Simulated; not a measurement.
# Mn3F6PbOSr3, r2SCAN: a self-consistent calculation at fixed positions

Program: an electronic-structure code (development build), plane waves with its own PAW datasets. The cell is a stack of two films. It was generated, and needn't be a real material.

## Input

Lengths are in Å, energies in eV and positions fractional. Keys for the starting density, mixing and convergence are left out.

```yaml
crystal:
  lattice:
    - [5.147803, 0.035705, 0.083599]
    - [-0.037459, -5.625618, -0.049952]
    - [0.173874, 0.099029, 10.454627]
  atoms:
    - { symbol: Mn, position: [0.747512, 0.055091, 0.071627] }
    - { symbol: Mn, position: [0.996789, 0.370354, 0.29718] }
    - { symbol: Mn, position: [0.27554, 0.672753, 0.083583] }
    - { symbol: F, position: [0.818943, 0.530597, 0.394945] }
    - { symbol: F, position: [0.997697, 0.87884, 0.044924] }
    - { symbol: F, position: [0.192243, 0.227637, 0.383849] }
    - { symbol: F, position: [0.205971, 0.534967, 0.215229] }
    - { symbol: F, position: [0.496213, 0.886764, 0.118561] }
    - { symbol: F, position: [0.817256, 0.20118, 0.220137] }
    - { symbol: Pb, position: [0.326828, 0.009441, 0.829274] }
    - { symbol: O, position: [0.829159, 0.523574, 0.598136] }
    - { symbol: Sr, position: [0.85595, 0.024722, 0.617798] }
    - { symbol: Sr, position: [0.324377, 0.531984, 0.597881] }
    - { symbol: Sr, position: [0.850904, 0.521401, 0.834629] }
kpoints:
  mp_grid: { grid: [4, 3, 2], shift: [0.5, 0.5, 0.0] }
magnetization:
  spin_polarized: false
scf:
  occupations: { method: fermi_dirac, width: 0.0683 }
  lower_state_search: "off"
hamiltonian:
  pseudopotentials: { kind: paw }
  xc: r2scan
basis:
  ecutwfc: 500
```

## Result

- Free energy: -39716.7009 eV per cell, -2836.9072 eV per atom (its zero depends on the PAW datasets)
- Energy extrapolated to zero smearing: -39716.6266 eV per cell
- Valence electrons: 137
- k-points at the start of the run: 12
- Spin: not polarised

Electrons near each atom are the smooth valence density's integral over a sphere (radii in Å: Mn 1.40, F 0.96, Pb 1.40, O 0.95, Sr 1.40). The spheres may overlap, only waves up to 11 Å⁻¹ are summed, and the values aren't ionic charges.

| Atom | Electrons |
|---|---|
| Mn 1 | 16.52 |
| Mn 2 | 19.14 |
| Mn 3 | 16.30 |
| F 4 | 6.86 |
| F 5 | 6.90 |
| F 6 | 6.88 |
| F 7 | 7.06 |
| F 8 | 6.98 |
| F 9 | 7.05 |
| Pb 10 | 12.09 |
| O 11 | 5.61 |
| Sr 12 | 8.01 |
| Sr 13 | 8.02 |
| Sr 14 | 8.03 |

Long-wave Fourier components of the smooth valence density, as its integral over the cell times exp(-iG·r), in electrons:

| h k l | d, Å | Re | Im |
|---|---|---|---|
| 0 0 1 | 10.449 | 17.1 | -21.5 |
| 0 1 0 | 5.625 | -4.56 | -2.17 |
| 0 0 2 | 5.225 | -4.48 | -20.1 |
| 1 0 0 | 5.145 | 22.8 | -0.02 |
| 0 1 -1 | 4.990 | 36.2 | 7.83 |
| 0 1 1 | 4.916 | 16.3 | 28.0 |
| 1 0 1 | 4.677 | -10.8 | -18.6 |
| 1 0 -1 | 4.557 | -9.53 | 9.31 |
| 0 1 -2 | 3.863 | -9.49 | 28.7 |
| 1 -1 0 | 3.821 | -28.8 | 22.8 |
| 0 1 2 | 3.794 | 32.2 | 6.48 |
| 1 1 0 | 3.772 | -0.46 | -3.95 |
| 1 0 2 | 3.727 | -2.49 | 14.5 |
| 1 -1 1 | 3.632 | 13.3 | 23.3 |

This state isn't known to be the ground state.
